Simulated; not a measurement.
# SiTe, r2SCAN: a self-consistent calculation at fixed positions

Program: an electronic-structure code (development build), plane waves with its own PAW datasets. The cell is a known structure type with other elements put in, then strained and with its atoms displaced. It was generated, and needn't be a real material.

## Input

Lengths are in Å, energies in eV and positions fractional. Keys for the starting density, mixing and convergence are left out.

```yaml
crystal:
  lattice:
    - [0.025096, 2.94935, 2.950979]
    - [3.014778, 0.011953, 2.964122]
    - [2.980411, 2.928126, 0.04632]
  atoms:
    - { symbol: Si, position: [0.94876, 0.015753, 0.02249] }
    - { symbol: Te, position: [0.428517, 0.448299, 0.58267] }
kpoints:
  mp_grid: { grid: [5, 5, 5], shift: [0.0, 0.5, 0.5] }
magnetization:
  spin_polarized: false
scf:
  occupations: { method: fermi_dirac, width: 0.0102 }
  lower_state_search: "off"
hamiltonian:
  pseudopotentials: { kind: paw }
  xc: r2scan
basis:
  ecutwfc: 500
```

## Result

- Free energy: -7633.3427 eV per cell, -3816.6713 eV per atom (its zero depends on the PAW datasets)
- Energy extrapolated to zero smearing: -7633.3427 eV per cell
- Valence electrons: 20
- k-points at the start of the run: 63
- Spin: not polarised

Electrons near each atom are the smooth valence density's integral over a sphere (radii in Å: Si 1.40, Te 1.40). The spheres may overlap, only waves up to 11 Å⁻¹ are summed, and the values aren't ionic charges.

| Atom | Electrons |
|---|---|
| Si 1 | 2.93 |
| Te 2 | 14.09 |

Long-wave Fourier components of the smooth valence density, as its integral over the cell times exp(-iG·r), in electrons:

| h k l | d, Å | Re | Im |
|---|---|---|---|
| 1 1 1 | 3.439 | -8.70 | -2.51 |
| 0 1 0 | 3.420 | -8.47 | -3.43 |
| 1 0 0 | 3.401 | -8.03 | -4.06 |
| 0 0 1 | 3.368 | -7.60 | 4.90 |
| 0 1 1 | 2.985 | 10.1 | -2.03 |
| 1 1 0 | 2.934 | 7.47 | 6.67 |
| 1 0 1 | 2.933 | 10.1 | -0.50 |
| 1 2 1 | 2.114 | 5.46 | 3.53 |
| 1 -1 0 | 2.095 | 6.37 | 0.81 |
| 1 1 2 | 2.088 | 6.17 | -1.66 |
| 2 1 1 | 2.086 | 4.88 | 4.13 |
| 1 0 -1 | 2.071 | 3.59 | 5.19 |
| 0 1 -1 | 2.062 | 4.15 | 4.66 |
| 1 2 2 | 1.804 | -5.22 | -0.31 |

This state isn't known to be the ground state.
